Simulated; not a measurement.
# I2C6N2H4, r2SCAN: a self-consistent calculation at fixed positions

Program: an electronic-structure code (development build), plane waves with its own PAW datasets. The cell is a known structure type with other elements put in, at an estimated volume, with no exact symmetry. It was generated, and needn't be a real material.

## Input

Lengths are in Å, energies in eV and positions fractional. Keys for the starting density, mixing and convergence are left out.

```yaml
crystal:
  lattice:
    - [4.15419184, 0.03281317, -0.04683479]
    - [-0.36682481, 7.16332429, -0.04386292]
    - [-1.38728529, -3.13202603, 6.82708974]
  atoms:
    - { symbol: I, position: [0.844492, 0.291865, 0.68423] }
    - { symbol: I, position: [0.18982, 0.705215, 0.336995] }
    - { symbol: C, position: [0.951623, 0.436582, 0.533244] }
    - { symbol: C, position: [0.023638, 0.556524, 0.446058] }
    - { symbol: "N", position: [0.627768, 0.092437, 0.897671] }
    - { symbol: "N", position: [0.40099, 0.922862, 0.123956] }
    - { symbol: C, position: [0.611767, 0.892204, 0.848698] }
    - { symbol: C, position: [0.397594, 0.112219, 0.165487] }
    - { symbol: H, position: [0.687806, 0.768356, 0.727999] }
    - { symbol: H, position: [0.320439, 0.216747, 0.26975] }
    - { symbol: C, position: [0.510035, 0.809044, 0.964511] }
    - { symbol: C, position: [0.509828, 0.189605, 0.027947] }
    - { symbol: H, position: [0.503069, 0.658213, 0.910278] }
    - { symbol: H, position: [0.528163, 0.345861, 0.072982] }
kpoints:
  mp_grid: { grid: [5, 3, 3], shift: [0.0, 0.5, 0.5] }
magnetization:
  spin_polarized: false
scf:
  occupations: { method: cold, width: 0.1191 }
  lower_state_search: "off"
hamiltonian:
  pseudopotentials: { kind: paw }
  xc: r2scan
basis:
  ecutwfc: 500
```

## Result

- Free energy: -17391.7752 eV per cell, -1242.2697 eV per atom (its zero depends on the PAW datasets)
- Energy extrapolated to zero smearing: -17391.7752 eV per cell
- Valence electrons: 72
- k-points at the start of the run: 23
- Spin: not polarised

Electrons near each atom are the smooth valence density's integral over a sphere (radii in Å: I 1.40, C 1.06, N 1.02, H 0.66). The spheres may overlap, only waves up to 11 Å⁻¹ are summed, and the values aren't ionic charges.

| Atom | Electrons |
|---|---|
| I 1 | 15.23 |
| I 2 | 15.45 |
| C 3 | 4.17 |
| C 4 | 4.37 |
| N 5 | 5.86 |
| N 6 | 5.62 |
| C 7 | 4.94 |
| C 8 | 5.01 |
| H 9 | 0.86 |
| H 10 | 1.05 |
| C 11 | 5.03 |
| C 12 | 5.29 |
| H 13 | 1.02 |
| H 14 | 0.98 |

Long-wave Fourier components of the smooth valence density, as the integral over the cell of the density times exp(-iG·r), in electrons:

| h k l | d, Å | Re | Im |
|---|---|---|---|
| 0 0 1 | 6.790 | -1.70 | 0.08 |
| 0 1 0 | 6.495 | 0.53 | -0.60 |
| 0 1 -1 | 6.174 | -1.04 | -1.57 |
| 1 0 0 | 4.037 | -1.29 | 0.40 |
| 0 1 1 | 3.936 | 34.7 | -1.82 |
| 1 0 -1 | 3.890 | 2.71 | 0.07 |
| 0 1 -2 | 3.723 | 21.1 | 3.14 |
| 1 -1 0 | 3.660 | -36.7 | 2.66 |
| 0 2 -1 | 3.576 | 16.3 | 2.13 |
| 1 1 -1 | 3.513 | -21.0 | 0.82 |
| 0 0 2 | 3.395 | -5.15 | 2.62 |
| 1 -1 1 | 3.259 | -4.30 | 0.62 |
| 0 2 0 | 3.247 | -15.9 | -0.65 |
| 1 1 0 | 3.236 | 1.90 | -1.34 |

This state isn't known to be the ground state.
